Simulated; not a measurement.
# Co2Hf2F12, PBE: a self-consistent calculation at fixed positions

Program: an electronic-structure code (development build), plane waves with its own PAW datasets. The cell is a known structure type with other elements put in, at an estimated volume. It was generated, and needn't be a real material.

## Input

Lengths are in Å, energies in eV and positions fractional. Keys for the starting density, mixing and convergence are left out.

```yaml
crystal:
  lattice:
    - [6.343905, 0.0, 0.0]
    - [0.0, 5.037494, 0.0]
    - [-2.754526, 0.0, 6.11796]
  atoms:
    - { symbol: Co, position: [0.75, 0.031, 0.25] }
    - { symbol: Co, position: [0.25, 0.969, 0.75] }
    - { symbol: Hf, position: [0.75, 0.48265, 0.75] }
    - { symbol: Hf, position: [0.25, 0.51735, 0.25] }
    - { symbol: F, position: [0.6795, 0.205, 0.9173] }
    - { symbol: F, position: [0.8205, 0.205, 0.5827] }
    - { symbol: F, position: [0.3205, 0.795, 0.0827] }
    - { symbol: F, position: [0.1795, 0.795, 0.4173] }
    - { symbol: F, position: [0.9184, 0.6849, 0.0332] }
    - { symbol: F, position: [0.5816, 0.6849, 0.4668] }
    - { symbol: F, position: [0.0816, 0.3151, 0.9668] }
    - { symbol: F, position: [0.4184, 0.3151, 0.5332] }
    - { symbol: F, position: [0.5101, 0.6842, 0.8082] }
    - { symbol: F, position: [0.9899, 0.6842, 0.6918] }
    - { symbol: F, position: [0.4899, 0.3158, 0.1918] }
    - { symbol: F, position: [0.0101, 0.3158, 0.3082] }
kpoints:
  mp_grid: { grid: [3, 4, 3], shift: [0.5, 0.5, 0.0] }
magnetization:
  spin_polarized: false
scf:
  occupations: { method: fermi_dirac, width: 0.0204 }
  lower_state_search: "off"
hamiltonian:
  pseudopotentials: { kind: paw }
  xc: pbe
basis:
  ecutwfc: 420
```

## Result

- Free energy: -51401.5811 eV per cell, -3212.5988 eV per atom (its zero depends on the PAW datasets)
- Energy extrapolated to zero smearing: -51401.5566 eV per cell
- Valence electrons: 170
- k-points at the start of the run: 10
- Spin: not polarised

Electrons near each atom are the smooth valence density's integral over a sphere (radii in Å: Co 1.39, Hf 1.40, F 0.96). The spheres may overlap, only waves up to 11 Å⁻¹ are summed, and the values aren't ionic charges.

| Atom | Electrons |
|---|---|
| Co 1 | 15.71 |
| Co 2 | 15.71 |
| Hf 3 | 24.76 |
| Hf 4 | 24.76 |
| F 5 | 6.74 |
| F 6 | 6.74 |
| F 7 | 6.74 |
| F 8 | 6.74 |
| F 9 | 6.79 |
| F 10 | 6.79 |
| F 11 | 6.79 |
| F 12 | 6.79 |
| F 13 | 6.74 |
| F 14 | 6.74 |
| F 15 | 6.74 |
| F 16 | 6.74 |

Long-wave Fourier components of the smooth valence density, as the integral over the cell of the density times exp(-iG·r), in electrons:

| h k l | d, Å | Re | Im |
|---|---|---|---|
| 1 0 -1 | 5.472 | 28.4 | 0.00 |
| 0 1 0 | 5.037 | -27.9 | 0.00 |
| 0 1 1 | 3.889 | -5.70 | 0.00 |
| 0 1 -1 | 3.889 | 5.70 | 0.00 |
| 1 1 0 | 3.799 | 18.3 | 0.00 |
| 1 -1 0 | 3.799 | -18.3 | 0.00 |
| 1 1 -1 | 3.706 | -68.7 | 0.00 |
| 1 -1 -1 | 3.706 | -68.7 | 0.00 |
| 1 0 1 | 3.540 | -18.0 | 0.00 |
| 0 0 2 | 3.059 | -44.8 | 0.00 |
| 1 1 1 | 2.896 | 48.1 | 0.00 |
| 1 -1 1 | 2.896 | 48.1 | 0.00 |
| 2 0 0 | 2.892 | -39.2 | 0.00 |
| 1 1 -2 | 2.776 | -19.0 | 0.00 |

This state isn't known to be the ground state. Spin polarisation was switched off, and a magnetic state may lie much lower.
